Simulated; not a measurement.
# Al3Tm2Si2, PBE: a self-consistent calculation at fixed positions

Program: an electronic-structure code (development build), plane waves with its own PAW datasets. The cell is strained, with displaced atoms. It was generated, and needn't be a real material.

## Input

Lengths are in Å, energies in eV and positions fractional. Keys for the starting density, mixing and convergence are left out.

```yaml
crystal:
  lattice:
    - [-0.00143, 4.078662, 0.00104]
    - [5.120422, -2.041124, -0.003208]
    - [1.215638, -0.002096, -6.551108]
  atoms:
    - { symbol: Al, position: [0.980767, 0.979713, 0.002616] }
    - { symbol: Tm, position: [0.619255, 0.245505, 0.674189] }
    - { symbol: Tm, position: [0.392895, 0.768345, 0.317546] }
    - { symbol: Al, position: [0.316858, 0.629303, 0.870588] }
    - { symbol: Al, position: [0.696497, 0.409369, 0.130095] }
    - { symbol: Si, position: [0.103556, 0.17793, 0.361538] }
    - { symbol: Si, position: [0.917977, 0.81268, 0.634627] }
kpoints:
  mp_grid: { grid: [5, 4, 3], shift: [0.0, 0.5, 0.0] }
magnetization:
  spin_polarized: false
scf:
  occupations: { method: fermi_dirac }
  lower_state_search: "off"
hamiltonian:
  pseudopotentials: { kind: paw }
  xc: pbe
basis:
  ecutwfc: 420
```

## Result

- Free energy: -28710.0079 eV per cell, -4101.4297 eV per atom (its zero depends on the PAW datasets)
- Energy extrapolated to zero smearing: -28709.6356 eV per cell
- Valence electrons: 63
- k-points at the start of the run: 30
- Spin: not polarised

Electrons near each atom are the smooth valence density's integral over a sphere (radii in Å: Al 1.40, Tm 1.40, Si 1.40). The spheres may overlap, only waves up to 11 Å⁻¹ are summed, and the values aren't ionic charges.

| Atom | Electrons |
|---|---|
| Al 1 | 2.04 |
| Tm 2 | 20.95 |
| Tm 3 | 20.98 |
| Al 4 | 2.09 |
| Al 5 | 2.04 |
| Si 6 | 3.45 |
| Si 7 | 3.47 |

Long-wave Fourier components of the smooth valence density, as its integral over the cell times exp(-iG·r), in electrons:

| h k l | d, Å | Re | Im |
|---|---|---|---|
| 0 0 1 | 6.551 | -17.1 | -0.57 |
| 0 1 0 | 5.033 | 4.03 | 0.50 |
| 0 1 1 | 4.399 | 26.9 | -0.25 |
| 1 -1 0 | 3.781 | -21.5 | -0.49 |
| 1 0 0 | 3.779 | -23.5 | 0.97 |
| 0 1 -1 | 3.679 | -30.2 | 2.47 |
| 1 -1 -1 | 3.377 | -12.4 | 0.64 |
| 1 0 1 | 3.375 | -10.1 | 0.33 |
| 0 0 2 | 3.275 | -20.3 | -1.11 |
| 1 0 -1 | 3.181 | 28.9 | -1.75 |
| 1 -1 1 | 3.181 | 29.9 | 0.90 |
| 0 1 2 | 3.008 | -24.3 | 0.01 |
| 1 -2 0 | 2.592 | 19.1 | 0.98 |
| 1 1 0 | 2.591 | 17.3 | -1.39 |

This state isn't known to be the ground state.
